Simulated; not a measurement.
# Ag2F6K2, r2SCAN: a self-consistent calculation at fixed positions

Program: an electronic-structure code (development build), plane waves with its own PAW datasets. The cell is a known structure type with other elements put in, at an estimated volume. It was generated, and needn't be a real material.

## Input

Lengths are in Å, energies in eV and positions fractional. Keys for the starting density, mixing and convergence are left out.

```yaml
crystal:
  lattice:
    - [-3.051943, 3.051943, 4.066046]
    - [3.051943, -3.051943, 4.066046]
    - [3.051943, 3.051943, -4.066046]
  atoms:
    - { symbol: Ag, position: [0.5, 0.0, 0.5] }
    - { symbol: Ag, position: [0.0, 0.5, 0.5] }
    - { symbol: F, position: [0.75, 0.25, 0.5] }
    - { symbol: F, position: [0.25, 0.75, 0.5] }
    - { symbol: K, position: [0.25, 0.25, 0.0] }
    - { symbol: K, position: [0.75, 0.75, 0.0] }
    - { symbol: F, position: [0.73, 0.23, 0.96] }
    - { symbol: F, position: [0.23, 0.27, 0.5] }
    - { symbol: F, position: [0.27, 0.77, 0.04] }
    - { symbol: F, position: [0.77, 0.73, 0.5] }
kpoints:
  mp_grid: { grid: [4, 4, 4], shift: [0.5, 0.5, 0.5] }
magnetization:
  spin_polarized: false
scf:
  occupations: { method: fermi_dirac }
  lower_state_search: "off"
hamiltonian:
  pseudopotentials: { kind: paw }
  xc: r2scan
basis:
  ecutwfc: 500
```

## Result

- Free energy: -23153.9485 eV per cell, -2315.3948 eV per atom (its zero depends on the PAW datasets)
- Energy extrapolated to zero smearing: -23153.9158 eV per cell
- Valence electrons: 98
- k-points at the start of the run: 11
- Spin: not polarised

Electrons near each atom are the smooth valence density's integral over a sphere (radii in Å: Ag 1.40, F 0.96, K 1.40). The spheres may overlap, only waves up to 11 Å⁻¹ are summed, and the values aren't ionic charges.

| Atom | Electrons |
|---|---|
| Ag 1 | 18.38 |
| Ag 2 | 18.38 |
| F 3 | 6.75 |
| F 4 | 6.75 |
| K 5 | 7.79 |
| K 6 | 7.79 |
| F 7 | 6.73 |
| F 8 | 6.73 |
| F 9 | 6.73 |
| F 10 | 6.73 |

Long-wave Fourier components of the smooth valence density, as the integral over the cell of the density times exp(-iG·r), in electrons:

| h k l | d, Å | Re | Im |
|---|---|---|---|
| 0 0 1 | 4.316 | -30.4 | 0.00 |
| 1 -1 0 | 4.316 | -30.4 | 0.00 |
| 1 1 -1 | 4.066 | 29.7 | 0.00 |
| 1 -1 1 | 3.052 | 25.1 | 0.00 |
| 1 -1 -1 | 3.052 | 25.1 | 0.00 |
| 0 2 -1 | 2.960 | -24.3 | 0.00 |
| 1 1 0 | 2.960 | -24.3 | 0.00 |
| 1 1 -2 | 2.960 | -24.3 | 0.00 |
| 2 0 -1 | 2.960 | -24.3 | 0.00 |
| 0 1 1 | 2.588 | 4.87 | 0.00 |
| 0 1 -2 | 2.588 | -4.87 | 0.00 |
| 1 0 1 | 2.588 | -4.87 | 0.00 |
| 1 -2 0 | 2.588 | -4.87 | 0.00 |
| 1 -2 1 | 2.588 | 4.87 | 0.00 |

This state isn't known to be the ground state.
